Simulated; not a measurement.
# TaNaS2, PBE: a self-consistent calculation at fixed positions

Program: an electronic-structure code (development build), plane waves with its own PAW datasets. The cell is a known structure type with other elements put in, at an estimated volume. It was generated, and needn't be a real material.

## Input

Lengths are in Å, energies in eV and positions fractional. Keys for the starting density, mixing and convergence are left out.

```yaml
crystal:
  lattice:
    - [1.763346, 3.054203, 0.0]
    - [-1.763346, 3.054203, 0.0]
    - [-1.763346, 1.018064, 6.974087]
  atoms:
    - { symbol: Ta, position: [0.0, 0.0, 0.0] }
    - { symbol: Na, position: [0.5, 0.0, 0.5] }
    - { symbol: S, position: [0.274, 0.452, 0.822] }
    - { symbol: S, position: [0.726, 0.548, 0.178] }
kpoints:
  mp_grid: { grid: [6, 6, 3], shift: [0.0, 0.5, 0.0] }
magnetization:
  spin_polarized: false
scf:
  occupations: { method: fermi_dirac }
  lower_state_search: "off"
hamiltonian:
  pseudopotentials: { kind: paw }
  xc: pbe
basis:
  ecutwfc: 420
```

## Result

- Free energy: -13225.9244 eV per cell, -3306.4811 eV per atom (its zero depends on the PAW datasets)
- Energy extrapolated to zero smearing: -13225.8941 eV per cell
- Valence electrons: 34
- k-points at the start of the run: 33
- Spin: not polarised

Electrons near each atom are the smooth valence density's integral over a sphere (radii in Å: Ta 1.40, Na 1.40, S 1.32). The spheres may overlap, only waves up to 11 Å⁻¹ are summed, and the values aren't ionic charges.

| Atom | Electrons |
|---|---|
| Ta 1 | 11.63 |
| Na 2 | 8.22 |
| S 3 | 5.72 |
| S 4 | 5.72 |

Long-wave Fourier components of the smooth valence density, as the integral over the cell of the density times exp(-iG·r), in electrons:

| h k l | d, Å | Re | Im |
|---|---|---|---|
| 0 0 1 | 6.974 | 7.52 | 0.00 |
| 0 0 2 | 3.487 | 10.4 | 0.00 |
| 1 1 0 | 3.022 | -0.79 | 0.00 |
| 0 1 1 | 3.022 | -0.79 | 0.00 |
| 1 0 0 | 3.022 | -0.79 | 0.00 |
| 0 1 0 | 2.932 | 8.10 | 0.00 |
| 1 0 -1 | 2.932 | 8.09 | 0.00 |
| 1 1 1 | 2.932 | 8.09 | 0.00 |
| 0 1 2 | 2.638 | 15.2 | 0.00 |
| 1 1 -1 | 2.638 | 15.3 | 0.00 |
| 1 0 1 | 2.638 | 15.3 | 0.00 |
| 1 0 -2 | 2.467 | -3.43 | 0.00 |
| 1 1 2 | 2.467 | -3.43 | 0.00 |
| 0 1 -1 | 2.467 | -3.42 | 0.00 |

This state isn't known to be the ground state.
